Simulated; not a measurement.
# BiRb2SrF6, PBE: a self-consistent calculation at fixed positions

Program: an electronic-structure code (development build), plane waves with its own PAW datasets. The cell is a slab in vacuum. It was generated, and needn't be a real material.

## Input

Lengths are in Å, energies in eV and positions fractional. Keys for the starting density, mixing and convergence are left out.

```yaml
crystal:
  lattice:
    - [6.461367, 0.0, 0.0]
    - [3.218898, -5.589004, 0.0]
    - [0.0, 0.0, 13.839915]
  atoms:
    - { symbol: Bi, position: [0.132331, 0.128386, 0.163752] }
    - { symbol: Rb, position: [0.430022, 0.467551, 0.242108] }
    - { symbol: Rb, position: [0.802795, 0.779256, 0.041233] }
    - { symbol: Sr, position: [0.826198, 0.75447, 0.319664] }
    - { symbol: F, position: [0.273733, 0.317959, 0.054629] }
    - { symbol: F, position: [0.437151, 0.950252, 0.226241] }
    - { symbol: F, position: [0.918988, 0.994023, 0.230879] }
    - { symbol: F, position: [0.792745, 0.315959, 0.061799] }
    - { symbol: F, position: [0.961065, 0.470433, 0.21798] }
    - { symbol: F, position: [0.338781, 0.774997, 0.054436] }
kpoints:
  mp_grid: { grid: [3, 3, 1], shift: [0.0, 0.0, 0.0] }
magnetization:
  spin_polarized: false
scf:
  occupations: { method: fermi_dirac }
  lower_state_search: "off"
hamiltonian:
  pseudopotentials: { kind: paw }
  xc: pbe
basis:
  ecutwfc: 420
```

## Result

- Free energy: -27330.4619 eV per cell, -2733.0462 eV per atom (its zero depends on the PAW datasets)
- Energy extrapolated to zero smearing: -27330.4155 eV per cell
- Valence electrons: 85
- k-points at the start of the run: 5
- Spin: not polarised

Electrons near each atom are the smooth valence density's integral over a sphere (radii in Å: Bi 1.40, Rb 1.40, Sr 1.40, F 0.96). The spheres may overlap, only waves up to 11 Å⁻¹ are summed, and the values aren't ionic charges.

| Atom | Electrons |
|---|---|
| Bi 1 | 12.96 |
| Rb 2 | 7.44 |
| Rb 3 | 7.43 |
| Sr 4 | 8.14 |
| F 5 | 6.62 |
| F 6 | 6.80 |
| F 7 | 6.74 |
| F 8 | 6.63 |
| F 9 | 6.80 |
| F 10 | 6.61 |

Long-wave Fourier components of the smooth valence density, as its integral over the cell times exp(-iG·r), in electrons:

| h k l | d, Å | Re | Im |
|---|---|---|---|
| 0 0 1 | 13.840 | 35.2 | -59.3 |
| 0 0 2 | 6.920 | -15.6 | -29.3 |
| 1 0 0 | 5.599 | 10.7 | -2.32 |
| 0 1 0 | 5.589 | 4.88 | -0.47 |
| 1 1 0 | 5.589 | -8.31 | -9.42 |
| 1 0 1 | 5.191 | 0.64 | -15.7 |
| 1 0 -1 | 5.191 | 4.84 | 2.92 |
| 0 1 1 | 5.182 | -0.18 | -11.8 |
| 0 1 -1 | 5.182 | 2.45 | -0.53 |
| 1 1 1 | 5.182 | -7.12 | -3.42 |
| 1 1 -1 | 5.182 | 7.25 | -15.4 |
| 0 0 3 | 4.613 | -0.10 | 2.76 |
| 1 0 2 | 4.353 | -16.9 | -4.36 |
| 1 0 -2 | 4.353 | 5.18 | 5.25 |

This state isn't known to be the ground state.
